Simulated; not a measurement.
# CrMgO2Br2, a composed functional: a self-consistent calculation at fixed positions

Program: an electronic-structure code (development build), plane waves with its own PAW datasets. The cell is a crystal's, with a point defect. It was generated, and needn't be a real material.

## Input

Lengths are in Å, energies in eV and positions fractional. Keys for the starting density, mixing and convergence are left out.

```yaml
crystal:
  lattice:
    - [3.809498, -0.051552, -0.018295]
    - [-0.043132, 3.176751, 0.016636]
    - [-0.039593, 0.043032, 8.424004]
  atoms:
    - { symbol: Cr, position: [0.21499, 0.262855, 0.112471] }
    - { symbol: Mg, position: [0.77729, 0.77483, 0.902722] }
    - { symbol: O, position: [0.24331, 0.737795, 0.982319] }
    - { symbol: O, position: [0.735593, 0.264318, 0.038681] }
    - { symbol: Br, position: [0.225925, 0.748275, 0.328573] }
    - { symbol: Br, position: [0.756865, 0.220847, 0.668029] }
kpoints:
  mp_grid: { grid: [5, 6, 2], shift: [0.5, 0.0, 0.0] }
magnetization:
  spin_polarized: false
scf:
  occupations: { method: fermi_dirac }
  lower_state_search: "off"
hamiltonian:
  pseudopotentials: { kind: paw }
  xc: { exchange: { rpbe: 0.32, rpw86: 0.68 }, correlation: pbe }
basis:
  ecutwfc: 420
```

## Result

- Free energy: -12090.5590 eV per cell, -2015.0932 eV per atom (its zero depends on the PAW datasets)
- Energy extrapolated to zero smearing: -12090.4345 eV per cell
- Valence electrons: 50
- k-points at the start of the run: 32
- Spin: not polarised

Electrons near each atom are the smooth valence density's integral over a sphere (radii in Å: Cr 1.40, Mg 1.40, O 0.95, Br 1.40). The spheres may overlap, only waves up to 11 Å⁻¹ are summed, and the values aren't ionic charges.

| Atom | Electrons |
|---|---|
| Cr 1 | 14.06 |
| Mg 2 | 10.03 |
| O 3 | 5.77 |
| O 4 | 5.75 |
| Br 5 | 6.14 |
| Br 6 | 6.12 |

Long-wave Fourier components of the smooth valence density, as its integral over the cell times exp(-iG·r), in electrons:

| h k l | d, Å | Re | Im |
|---|---|---|---|
| 0 0 1 | 8.423 | 22.9 | -3.86 |
| 0 0 2 | 4.212 | 9.40 | -4.82 |
| 1 0 0 | 3.808 | 4.17 | -2.46 |
| 1 0 -1 | 3.482 | 17.4 | -0.68 |
| 1 0 1 | 3.458 | -12.9 | -2.47 |
| 0 1 0 | 3.176 | 0.14 | -2.38 |
| 0 1 1 | 2.982 | -7.21 | 0.62 |
| 0 1 -1 | 2.962 | 5.96 | -2.72 |
| 1 0 -2 | 2.838 | 8.14 | 1.08 |
| 1 0 2 | 2.812 | -7.61 | 0.34 |
| 0 0 3 | 2.808 | 5.92 | -2.13 |
| 0 1 2 | 2.548 | -20.8 | 2.68 |
| 0 1 -2 | 2.523 | 19.5 | -0.12 |
| 1 -1 0 | 2.472 | 2.90 | 1.92 |

This state isn't known to be the ground state.
